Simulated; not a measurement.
# Sc2In2Ag4, a composed functional: a self-consistent calculation at fixed positions

Program: an electronic-structure code (development build), plane waves with its own PAW datasets. The cell is a slab in vacuum. It was generated, and needn't be a real material.

## Input

Lengths are in Å, energies in eV and positions fractional. Keys for the starting density, mixing and convergence are left out.

```yaml
crystal:
  lattice:
    - [4.750181, 0.0, 0.0]
    - [-2.25525, 7.712246, 0.0]
    - [0.0, 0.0, 20.72829471]
  atoms:
    - { symbol: Sc, position: [0.459463, 0.664582, 0.44315363] }
    - { symbol: Sc, position: [0.155917, 0.160192, 0.53865797] }
    - { symbol: In, position: [0.844056, 0.456571, 0.48305791] }
    - { symbol: In, position: [0.60052, 0.862651, 0.5899325] }
    - { symbol: Ag, position: [0.201371, 0.312236, 0.4100675] }
    - { symbol: Ag, position: [0.95735, 0.792404, 0.51736196] }
    - { symbol: Ag, position: [0.568434, 0.030507, 0.4695539] }
    - { symbol: Ag, position: [0.374758, 0.483264, 0.56837006] }
kpoints:
  mp_grid: { grid: [4, 3, 1], shift: [0.5, 0.5, 0.0] }
magnetization:
  spin_polarized: false
scf:
  occupations: { method: methfessel_paxton, width: 0.1275 }
  lower_state_search: "off"
hamiltonian:
  pseudopotentials: { kind: paw }
  xc:
    exchange: { pbe: { weight: 1.0, kappa: 0.918, mu: 0.1233 } }
    correlation: pbe
efield:
  axis: 3
  dipole_correction: true
  amplitude: -0.062
basis:
  ecutwfc: 420
```

## Result

- Free energy: -45300.0690 eV per cell, -5662.5086 eV per atom (its zero depends on the PAW datasets)
- Energy extrapolated to zero smearing: -45300.0683 eV per cell
- Valence electrons: 124
- k-points at the start of the run: 6
- Spin: not polarised

Electrons near each atom are the smooth valence density's integral over a sphere (radii in Å: Sc 1.40, In 1.40, Ag 1.40). The spheres may overlap, only waves up to 11 Å⁻¹ are summed, and the values aren't ionic charges.

| Atom | Electrons |
|---|---|
| Sc 1 | 9.42 |
| Sc 2 | 9.40 |
| In 3 | 11.52 |
| In 4 | 11.49 |
| Ag 5 | 17.98 |
| Ag 6 | 18.21 |
| Ag 7 | 18.01 |
| Ag 8 | 18.05 |

Long-wave Fourier components of the smooth valence density, as its integral over the cell times exp(-iG·r), in electrons:

| h k l | d, Å | Re | Im |
|---|---|---|---|
| 0 0 1 | 20.728 | -114 | 0.60 |
| 0 0 2 | 10.364 | 88.9 | -1.05 |
| 0 1 0 | 7.712 | -5.74 | 1.31 |
| 0 1 1 | 7.228 | -6.36 | -0.59 |
| 0 1 -1 | 7.228 | 15.1 | -4.05 |
| 0 0 3 | 6.909 | -55.4 | 1.30 |
| 0 1 2 | 6.187 | 16.7 | 2.99 |
| 0 1 -2 | 6.187 | -17.9 | 6.97 |
| 0 0 4 | 5.182 | 23.3 | -1.33 |
| 0 1 3 | 5.146 | -22.2 | -8.02 |
| 0 1 -3 | 5.146 | 13.0 | -8.42 |
| 1 0 0 | 4.559 | -11.2 | -9.98 |
| 1 -1 0 | 4.520 | 18.9 | 21.4 |
| 1 0 1 | 4.453 | 5.14 | 3.58 |

This state isn't known to be the ground state.
